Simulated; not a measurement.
# B2Ta3Er, ωPBEh: a self-consistent calculation at fixed positions

Program: an electronic-structure code (development build), plane waves with its own PAW datasets. The cell is a known structure type with other elements put in, at an estimated volume. It was generated, and needn't be a real material.

## Input

Lengths are in Å, energies in eV and positions fractional. Keys for the starting density, mixing and convergence are left out.

```yaml
crystal:
  lattice:
    - [5.62799459, 0.0, 0.0]
    - [2.8139973, -4.87936414, 0.0]
    - [0.0675692, 0.0, -3.22584307]
  atoms:
    - { symbol: B, position: [0.333, 0.334, 0.0] }
    - { symbol: B, position: [0.667, 0.666, 0.0] }
    - { symbol: Ta, position: [0.5, 0.5, 0.5] }
    - { symbol: Ta, position: [0.0, 0.5, 0.5] }
    - { symbol: Ta, position: [0.5, 0.0, 0.5] }
    - { symbol: Er, position: [0.0, 0.0, 0.0], spin: 3.0 }
kpoints:
  mp_grid: { grid: [2, 2, 3], shift: [0, 0, 0] }
magnetization:
  spin_polarized: true
scf:
  occupations: { method: fermi_dirac }
hamiltonian:
  pseudopotentials: { kind: paw }
  xc: wpbeh
basis:
  ecutwfc: 420
```

## Result

The hybrid ran on the mesh above. Its free energy and density were then corrected to a 4×4×6 mesh, by adding the change that a PBE run showed between the two meshes.

- Free energy: -42162.2972 eV per cell, -7027.0495 eV per atom (its zero depends on the PAW datasets)
- Valence electrons: 67
- Spin: collinear
- Total spin moment of the cell: about 3.0 μB

Electrons near each atom are the smooth valence density's integral over a sphere (radii in Å: B 1.15, Ta 1.40, Er 1.40). The spheres may overlap, only waves up to 11 Å⁻¹ are summed, and the values aren't ionic charges. The spin moments are the program's own, from other spheres that don't overlap.

| Atom | Electrons | Spin moment, μB |
|---|---|---|
| B 1 | 3.24 | -0.01 |
| B 2 | 3.24 | -0.01 |
| Ta 3 | 11.55 | 0.00 |
| Ta 4 | 11.55 | 0.00 |
| Ta 5 | 11.54 | 0.00 |
| Er 6 | 19.91 | 3.04 |

Long-wave Fourier components of the smooth valence density, as its integral over the cell times exp(-iG·r), in electrons:

| h k l | d, Å | Re | Im |
|---|---|---|---|
| 0 1 0 | 4.879 | 6.05 | 0.00 |
| 1 0 0 | 4.875 | 6.08 | 0.00 |
| 1 1 0 | 4.875 | 6.09 | 0.00 |
| 0 0 1 | 3.226 | -3.33 | 0.00 |
| 1 2 0 | 2.816 | 10.5 | 0.00 |
| 1 -1 0 | 2.816 | 10.5 | 0.00 |
| 2 1 0 | 2.813 | 10.5 | 0.00 |
| 1 0 1 | 2.713 | 17.9 | 0.00 |
| 1 1 1 | 2.713 | 17.9 | 0.00 |
| 0 1 1 | 2.691 | 17.8 | 0.00 |
| 0 1 -1 | 2.691 | 17.8 | 0.00 |
| 1 0 -1 | 2.668 | 17.6 | 0.00 |
| 1 1 -1 | 2.668 | 17.6 | 0.00 |
| 0 2 0 | 2.440 | 25.9 | 0.00 |

This state isn't known to be the ground state. A hybrid can settle in a wrong state on a partly filled d or f shell, so these values are doubtful.
